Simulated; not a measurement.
# Ce3B3In3, a composed functional: a self-consistent calculation at fixed positions

Program: an electronic-structure code (development build), plane waves with its own PAW datasets. The cell is a known structure type with other elements put in, at an estimated volume. It was generated, and needn't be a real material.

## Input

Lengths are in Å, energies in eV and positions fractional. Keys for the starting density, mixing and convergence are left out.

```yaml
crystal:
  lattice:
    - [3.600918, 6.23697, 0.0]
    - [-3.600918, 6.23697, 0.0]
    - [0.0, 0.0, 3.981686]
  atoms:
    - { symbol: Ce, position: [0.585, 0.415, 0.5] }
    - { symbol: Ce, position: [0.415, 0.0, 0.5] }
    - { symbol: Ce, position: [0.0, 0.585, 0.5] }
    - { symbol: B, position: [0.0, 0.0, 0.5] }
    - { symbol: B, position: [0.3333, 0.3334, 0.0] }
    - { symbol: B, position: [0.6667, 0.6666, 0.0] }
    - { symbol: In, position: [0.245, 0.755, 0.0] }
    - { symbol: In, position: [0.755, 0.0, 0.0] }
    - { symbol: In, position: [0.0, 0.245, 0.0] }
kpoints:
  mp_grid: { grid: [3, 3, 5], shift: [0.0, 0.0, 0.5] }
magnetization:
  spin_polarized: false
scf:
  occupations: { method: gaussian, width: 0.1415 }
  lower_state_search: "off"
hamiltonian:
  pseudopotentials: { kind: paw }
  xc: { exchange: b88, correlation: lda }
basis:
  ecutwfc: 420
```

## Result

- Free energy: -37497.6632 eV per cell, -4166.4070 eV per atom (its zero depends on the PAW datasets)
- Energy extrapolated to zero smearing: -37497.5494 eV per cell
- Valence electrons: 84
- k-points at the start of the run: 12
- Spin: not polarised

Electrons near each atom are the smooth valence density's integral over a sphere (radii in Å: Ce 1.40, B 1.15, In 1.40). The spheres may overlap, only waves up to 11 Å⁻¹ are summed, and the values aren't ionic charges.

| Atom | Electrons |
|---|---|
| Ce 1 | 9.42 |
| Ce 2 | 9.42 |
| Ce 3 | 9.42 |
| B 4 | 2.47 |
| B 5 | 2.47 |
| B 6 | 2.47 |
| In 7 | 11.65 |
| In 8 | 11.65 |
| In 9 | 11.65 |

Long-wave Fourier components of the smooth valence density, as its integral over the cell times exp(-iG·r), in electrons:

| h k l | d, Å | Re | Im |
|---|---|---|---|
| 0 1 0 | 6.237 | 5.12 | 0.00 |
| 1 1 0 | 6.237 | 5.12 | 0.00 |
| 1 0 0 | 6.237 | 5.12 | 0.00 |
| 0 0 1 | 3.982 | 9.77 | 0.00 |
| 1 2 0 | 3.601 | -10.0 | 5.46 |
| 1 -1 0 | 3.601 | -10.0 | 5.46 |
| 2 1 0 | 3.601 | -10.0 | -5.46 |
| 0 1 1 | 3.356 | 9.47 | 0.00 |
| 0 1 -1 | 3.356 | 9.47 | 0.00 |
| 1 1 1 | 3.356 | 9.47 | 0.00 |
| 1 1 -1 | 3.356 | 9.47 | 0.00 |
| 1 0 1 | 3.356 | 9.47 | 0.00 |
| 1 0 -1 | 3.356 | 9.47 | 0.00 |
| 0 2 0 | 3.119 | 1.61 | 0.00 |

This state isn't known to be the ground state.
